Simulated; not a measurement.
# HSnGaSr, PBE: a self-consistent calculation at fixed positions

Program: an electronic-structure code (development build), plane waves with its own PAW datasets. The cell is a known structure type with other elements put in, then strained and with its atoms displaced. It was generated, and needn't be a real material.

## Input

Lengths are in Å, energies in eV and positions fractional. Keys for the starting density, mixing and convergence are left out.

```yaml
crystal:
  lattice:
    - [2.177965, 3.781516, 0.00668]
    - [-2.269968, 3.834634, 0.06007]
    - [-0.060485, 0.043659, 5.237356]
  atoms:
    - { symbol: H, position: [0.65632, 0.690578, 0.992195] }
    - { symbol: Sn, position: [0.342759, 0.353055, 0.454597] }
    - { symbol: Ga, position: [0.657892, 0.749247, 0.611172] }
    - { symbol: Sr, position: [0.028842, 0.009954, 0.983237] }
kpoints:
  mp_grid: { grid: [5, 5, 4], shift: [0.5, 0.0, 0.0] }
magnetization:
  spin_polarized: false
scf:
  occupations: { method: gaussian, width: 0.0651 }
  lower_state_search: "off"
hamiltonian:
  pseudopotentials: { kind: paw }
  xc: pbe
basis:
  ecutwfc: 420
```

## Result

- Free energy: -13368.6978 eV per cell, -3342.1744 eV per atom (its zero depends on the PAW datasets)
- Energy extrapolated to zero smearing: -13368.6970 eV per cell
- Valence electrons: 38
- k-points at the start of the run: 51
- Spin: not polarised

Electrons near each atom are the smooth valence density's integral over a sphere (radii in Å: H 0.66, Sn 1.40, Ga 1.40, Sr 1.40). The spheres may overlap, only waves up to 11 Å⁻¹ are summed, and the values aren't ionic charges.

| Atom | Electrons |
|---|---|
| H 1 | 0.62 |
| Sn 2 | 12.36 |
| Ga 3 | 12.11 |
| Sr 4 | 8.04 |

Long-wave Fourier components of the smooth valence density, as its integral over the cell times exp(-iG·r), in electrons:

| h k l | d, Å | Re | Im |
|---|---|---|---|
| 0 0 1 | 5.236 | -11.5 | 4.87 |
| 0 1 0 | 3.880 | -0.45 | 2.77 |
| 1 1 0 | 3.807 | -6.57 | 1.53 |
| 1 0 0 | 3.800 | -5.69 | -0.02 |
| 0 1 1 | 3.161 | 1.62 | 1.74 |
| 1 1 1 | 3.104 | 18.5 | -9.13 |
| 1 0 -1 | 3.093 | 19.4 | 2.00 |
| 0 1 -1 | 3.075 | 17.1 | -2.19 |
| 1 0 1 | 3.059 | 5.56 | -0.92 |
| 1 1 -1 | 3.055 | 7.01 | -1.70 |
| 0 0 2 | 2.618 | 11.9 | -3.58 |
| 1 2 0 | 2.227 | 13.1 | -9.00 |
| 1 -1 0 | 2.223 | 15.6 | 4.20 |
| 0 1 2 | 2.200 | 9.53 | -3.61 |

This state isn't known to be the ground state.
